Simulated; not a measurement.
# As2Zn2Ca, r2SCAN: a self-consistent calculation at fixed positions

Program: an electronic-structure code (development build), plane waves with its own PAW datasets. The cell is a crystal's, with a point defect. It was generated, and needn't be a real material.

## Input

Lengths are in Å, energies in eV and positions fractional. Keys for the starting density, mixing and convergence are left out.

```yaml
crystal:
  lattice:
    - [4.29309, 0.062882, -0.003366]
    - [-2.092087, 3.671986, -0.034]
    - [-0.005669, -0.069397, 6.951582]
  atoms:
    - { symbol: As, position: [0.335932, 0.700416, 0.277003] }
    - { symbol: Zn, position: [0.653127, 0.374999, 0.743541] }
    - { symbol: Ca, position: [0.985564, 0.991813, 0.013718] }
    - { symbol: Zn, position: [0.368957, 0.678753, 0.620938] }
    - { symbol: As, position: [0.665621, 0.317118, 0.335699] }
kpoints:
  mp_grid: { grid: [5, 5, 3], shift: [0.5, 0.5, 0.0] }
magnetization:
  spin_polarized: false
scf:
  occupations: { method: gaussian, width: 0.1683 }
  lower_state_search: "off"
hamiltonian:
  pseudopotentials: { kind: paw }
  xc: r2scan
basis:
  ecutwfc: 500
```

## Result

- Free energy: -18202.3484 eV per cell, -3640.4697 eV per atom (its zero depends on the PAW datasets)
- Energy extrapolated to zero smearing: -18202.3341 eV per cell
- Valence electrons: 64
- k-points at the start of the run: 38
- Spin: not polarised

Electrons near each atom are the smooth valence density's integral over a sphere (radii in Å: As 1.40, Zn 1.40, Ca 1.40). The spheres may overlap, only waves up to 11 Å⁻¹ are summed, and the values aren't ionic charges.

| Atom | Electrons |
|---|---|
| As 1 | 14.33 |
| Zn 2 | 11.26 |
| Ca 3 | 8.41 |
| Zn 4 | 11.27 |
| As 5 | 14.16 |

Long-wave Fourier components of the smooth valence density, as the integral over the cell of the density times exp(-iG·r), in electrons:

| h k l | d, Å | Re | Im |
|---|---|---|---|
| 0 0 1 | 6.951 | -9.23 | -7.32 |
| 1 0 0 | 3.761 | -16.9 | 1.46 |
| 0 1 0 | 3.702 | -12.3 | 2.65 |
| 1 -1 0 | 3.667 | -12.6 | -0.94 |
| 0 0 2 | 3.475 | -18.1 | 2.44 |
| 1 0 -1 | 3.323 | 18.1 | 1.49 |
| 0 1 -1 | 3.294 | 9.27 | 0.55 |
| 1 0 1 | 3.293 | 10.3 | 2.08 |
| 1 -1 1 | 3.255 | 16.1 | 5.63 |
| 0 1 1 | 3.241 | 14.0 | -4.38 |
| 1 -1 -1 | 3.231 | 9.04 | -10.2 |
| 1 0 -2 | 2.567 | 24.7 | -1.70 |
| 0 1 -2 | 2.559 | 3.41 | 3.02 |
| 1 0 2 | 2.539 | 6.02 | -3.31 |

This state isn't known to be the ground state.
